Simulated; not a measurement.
# Pr2Ag4, r2SCAN +U: a self-consistent calculation at fixed positions

Program: an electronic-structure code (development build), plane waves with its own PAW datasets. The cell is strained, with displaced atoms. It was generated, and needn't be a real material.

## Input

Lengths are in Å, energies in eV and positions fractional. Keys for the starting density, mixing and convergence are left out.

```yaml
crystal:
  lattice:
    - [7.0599, 4.003476, -0.011638]
    - [-2.376367, 4.04343, 0.11323]
    - [-0.08975, 0.136133, 6.712317]
  atoms:
    - { symbol: Pr, position: [0.009774, 0.050806, 0.009134], spin: 2.0 }
    - { symbol: Pr, position: [0.502862, 0.505621, 0.998631], spin: 2.0 }
    - { symbol: Ag, position: [0.179424, 0.47242, 0.482412] }
    - { symbol: Ag, position: [0.6658, 0.058123, 0.510265] }
    - { symbol: Ag, position: [0.302408, 0.97901, 0.47602] }
    - { symbol: Ag, position: [0.809784, 0.519464, 0.51632] }
kpoints:
  mp_grid: { grid: [3, 4, 3], shift: [0.0, 0.0, 0.5] }
magnetization:
  spin_polarized: true
scf:
  occupations: { method: fermi_dirac }
hamiltonian:
  pseudopotentials: { kind: paw }
  xc: r2scan
  hubbard:
    projectors: all-electron-ortho-atomic
    sites: [{ species: Pr, l: f, u_eff: 3.68 }]
basis:
  ecutwfc: 500
```

## Result

- Free energy: -44308.8507 eV per cell, -7384.8084 eV per atom (its zero depends on the PAW datasets)
- Energy extrapolated to zero smearing: -44308.7856 eV per cell
- Valence electrons: 102
- k-points at the start of the run: 19
- Spin: collinear
- Total spin moment of the cell: about 6.8 μB

Electrons near each atom are the smooth valence density's integral over a sphere (radii in Å: Pr 1.40, Ag 1.40). The spheres may overlap, only waves up to 11 Å⁻¹ are summed, and the values aren't ionic charges. The spin moments are the program's own, from other spheres that don't overlap.

| Atom | Electrons | Spin moment, μB |
|---|---|---|
| Pr 1 | 10.44 | 3.09 |
| Pr 2 | 10.44 | 3.11 |
| Ag 3 | 18.03 | 0.00 |
| Ag 4 | 18.02 | 0.00 |
| Ag 5 | 18.04 | 0.00 |
| Ag 6 | 18.02 | 0.00 |

Long-wave Fourier components of the smooth valence density, as its integral over the cell times exp(-iG·r), in electrons:

| h k l | d, Å | Re | Im |
|---|---|---|---|
| 1 0 0 | 8.115 | -0.60 | -1.49 |
| 0 0 1 | 6.706 | -48.2 | -2.15 |
| 1 0 -1 | 5.175 | 7.01 | 0.85 |
| 1 0 1 | 5.164 | -6.02 | -0.17 |
| 0 1 0 | 4.685 | -1.27 | -6.85 |
| 1 -1 0 | 4.085 | -10.7 | -1.99 |
| 2 0 0 | 4.058 | -24.2 | -6.57 |
| 1 1 0 | 4.031 | -6.12 | -4.18 |
| 0 1 1 | 3.931 | 0.44 | 0.28 |
| 0 1 -1 | 3.757 | 0.38 | 3.63 |
| 1 -1 -1 | 3.558 | 37.7 | 5.70 |
| 1 1 1 | 3.518 | 32.5 | -2.11 |
| 2 0 -1 | 3.475 | 50.4 | 3.05 |
| 2 0 1 | 3.468 | 50.0 | 4.68 |

This state isn't known to be the ground state. An open f shell has many self-consistent states, and a run often ends in a higher one.
